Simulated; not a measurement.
# Ag6V2F8, PBE: a self-consistent calculation at fixed positions

Program: an electronic-structure code (development build), plane waves with its own PAW datasets. The cell is disordered. It was generated, and needn't be a real material.

## Input

Lengths are in Å, energies in eV and positions fractional. Keys for the starting density, mixing and convergence are left out.

```yaml
crystal:
  lattice:
    - [7.011197, -0.048288, 0.884401]
    - [-1.229465, 5.731558, -0.690003]
    - [1.260816, 0.967076, 6.93327]
  atoms:
    - { symbol: Ag, position: [0.881679, 0.603387, 0.678912] }
    - { symbol: Ag, position: [0.24954, 0.916138, 0.751577] }
    - { symbol: Ag, position: [0.258355, 0.566256, 0.346451] }
    - { symbol: Ag, position: [0.869366, 0.128533, 0.029307] }
    - { symbol: Ag, position: [0.510156, 0.387295, 0.560935] }
    - { symbol: Ag, position: [0.701949, 0.023229, 0.678795] }
    - { symbol: V, position: [0.231763, 0.074235, 0.169554] }
    - { symbol: V, position: [0.871212, 0.62127, 0.209622] }
    - { symbol: F, position: [0.081109, 0.517419, 0.884163] }
    - { symbol: F, position: [0.432873, 0.638649, 0.826728] }
    - { symbol: F, position: [0.992742, 0.221806, 0.439036] }
    - { symbol: F, position: [0.593708, 0.811347, 0.21761] }
    - { symbol: F, position: [0.233859, 0.68072, 0.034298] }
    - { symbol: F, position: [0.507082, 0.019472, 0.398128] }
    - { symbol: F, position: [0.201662, 0.163281, 0.514066] }
    - { symbol: F, position: [0.530864, 0.921467, 0.017273] }
kpoints:
  mp_grid: { grid: [3, 3, 3], shift: [0.5, 0.0, 0.0] }
magnetization:
  spin_polarized: false
scf:
  occupations: { method: fermi_dirac, width: 0.0219 }
  lower_state_search: "off"
hamiltonian:
  pseudopotentials: { kind: paw }
  xc: pbe
basis:
  ecutwfc: 420
```

## Result

- Free energy: -57813.0443 eV per cell, -3613.3153 eV per atom (its zero depends on the PAW datasets)
- Energy extrapolated to zero smearing: -57813.0292 eV per cell
- Valence electrons: 196
- k-points at the start of the run: 14
- Spin: not polarised

Electrons near each atom are the smooth valence density's integral over a sphere (radii in Å: Ag 1.40, V 1.40, F 0.96). The spheres may overlap, only waves up to 11 Å⁻¹ are summed, and the values aren't ionic charges.

| Atom | Electrons |
|---|---|
| Ag 1 | 17.82 |
| Ag 2 | 17.82 |
| Ag 3 | 17.82 |
| Ag 4 | 17.81 |
| Ag 5 | 17.83 |
| Ag 6 | 17.80 |
| V 7 | 11.37 |
| V 8 | 11.39 |
| F 9 | 6.62 |
| F 10 | 6.60 |
| F 11 | 6.62 |
| F 12 | 6.61 |
| F 13 | 6.63 |
| F 14 | 6.60 |
| F 15 | 6.63 |
| F 16 | 6.62 |

Long-wave Fourier components of the smooth valence density, as its integral over the cell times exp(-iG·r), in electrons:

| h k l | d, Å | Re | Im |
|---|---|---|---|
| 0 0 1 | 6.783 | -11.0 | 12.2 |
| 1 0 0 | 6.563 | 0.86 | -9.07 |
| 0 1 0 | 5.739 | 9.03 | 10.6 |
| 1 0 1 | 5.639 | 4.53 | -0.52 |
| 1 -1 0 | 4.926 | -20.3 | 10.7 |
| 0 1 1 | 4.499 | 14.4 | 22.0 |
| 1 -1 1 | 4.379 | 1.25 | 8.85 |
| 0 1 -1 | 4.272 | 22.4 | 9.04 |
| 1 0 -1 | 4.136 | 28.6 | 5.39 |
| 1 1 0 | 3.894 | -2.88 | 2.44 |
| 1 1 1 | 3.740 | 4.03 | -5.29 |
| 1 -1 -1 | 3.682 | -32.7 | 26.8 |
| 1 0 2 | 3.468 | 29.6 | 0.93 |
| 0 0 2 | 3.391 | -10.9 | -21.3 |

This state isn't known to be the ground state.
